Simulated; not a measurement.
# Bi2O9SrTa2, a composed functional: a self-consistent calculation at fixed positions

Program: an electronic-structure code (development build), plane waves with its own PAW datasets. The cell is strained, with displaced atoms. It was generated, and needn't be a real material.

## Input

Lengths are in Å, energies in eV and positions fractional. Keys for the starting density, mixing and convergence are left out.

```yaml
crystal:
  lattice:
    - [-1.60044794, 2.02023978, 12.67720062]
    - [2.39541219, -1.85609552, 12.77573018]
    - [1.60023334, 1.85588092, -12.65156246]
  atoms:
    - { symbol: Bi, position: [0.15451205, 0.21099817, 0.96255604] }
    - { symbol: Bi, position: [0.79302447, 0.8044714, 0.00541537] }
    - { symbol: O, position: [0.53547711, 0.51791221, 0.06514054] }
    - { symbol: O, position: [0.35994534, 0.34178693, 0.00967605] }
    - { symbol: O, position: [0.62791095, 0.63384097, 0.96202452] }
    - { symbol: Sr, position: [0.02602833, 0.01585664, 0.04897907] }
    - { symbol: O, position: [0.72801342, 0.23509367, 0.46162217] }
    - { symbol: O, position: [0.24756729, 0.74545236, 0.49203269] }
    - { symbol: O, position: [0.5984276, 0.05104053, 0.492585] }
    - { symbol: O, position: [0.07284059, 0.59316951, 0.51119582] }
    - { symbol: O, position: [0.42208914, 0.92787902, 0.49841802] }
    - { symbol: O, position: [0.90651965, 0.46394175, 0.52678258] }
    - { symbol: Ta, position: [0.43533036, 0.43412002, 0.04066183] }
    - { symbol: Ta, position: [0.61092833, 0.5895338, 0.02017344] }
kpoints:
  mp_grid: { grid: [5, 5, 6], shift: [0.5, 0.5, 0.0] }
magnetization:
  spin_polarized: false
scf:
  occupations: { method: fermi_dirac }
  lower_state_search: "off"
hamiltonian:
  pseudopotentials: { kind: paw }
  xc:
    exchange: { pbe: { weight: 1.0, kappa: 0.845, mu: 0.1225 } }
    correlation: lyp
basis:
  ecutwfc: 420
```

## Result

- Free energy: -52506.7537 eV per cell, -3750.4824 eV per atom (its zero depends on the PAW datasets)
- Energy extrapolated to zero smearing: -52506.7292 eV per cell
- Valence electrons: 120
- k-points at the start of the run: 76
- Spin: not polarised

Electrons near each atom are the smooth valence density's integral over a sphere (radii in Å: Bi 1.40, O 0.95, Sr 1.40, Ta 1.40). The spheres may overlap, only waves up to 11 Å⁻¹ are summed, and the values aren't ionic charges.

| Atom | Electrons |
|---|---|
| Bi 1 | 12.58 |
| Bi 2 | 12.63 |
| O 3 | 5.69 |
| O 4 | 5.77 |
| O 5 | 6.16 |
| Sr 6 | 8.04 |
| O 7 | 5.67 |
| O 8 | 5.65 |
| O 9 | 5.77 |
| O 10 | 5.81 |
| O 11 | 5.77 |
| O 12 | 5.86 |
| Ta 13 | 12.55 |
| Ta 14 | 13.34 |

Long-wave Fourier components of the smooth valence density, as the integral over the cell of the density times exp(-iG·r), in electrons:

| h k l | d, Å | Re | Im |
|---|---|---|---|
| 1 1 -1 | 12.707 | 0.63 | 0.06 |
| 2 2 -2 | 6.354 | 4.50 | 2.01 |
| 3 3 -3 | 4.236 | -23.3 | 5.32 |
| 0 1 0 | 3.980 | -13.8 | 2.66 |
| 1 0 -1 | 3.905 | -12.6 | -2.47 |
| 1 0 0 | 3.839 | -12.1 | 4.33 |
| 0 1 -1 | 3.824 | -14.3 | -3.31 |
| 1 2 -1 | 3.699 | -3.86 | 1.72 |
| 2 1 -1 | 3.542 | -3.59 | -2.16 |
| 2 1 -2 | 3.526 | -1.10 | -1.63 |
| 1 2 -2 | 3.507 | -1.83 | 1.41 |
| 2 3 -2 | 3.238 | 29.9 | -3.35 |
| 4 4 -4 | 3.177 | -9.03 | 2.63 |
| 3 2 -2 | 3.102 | 28.0 | -0.78 |

This state isn't known to be the ground state.
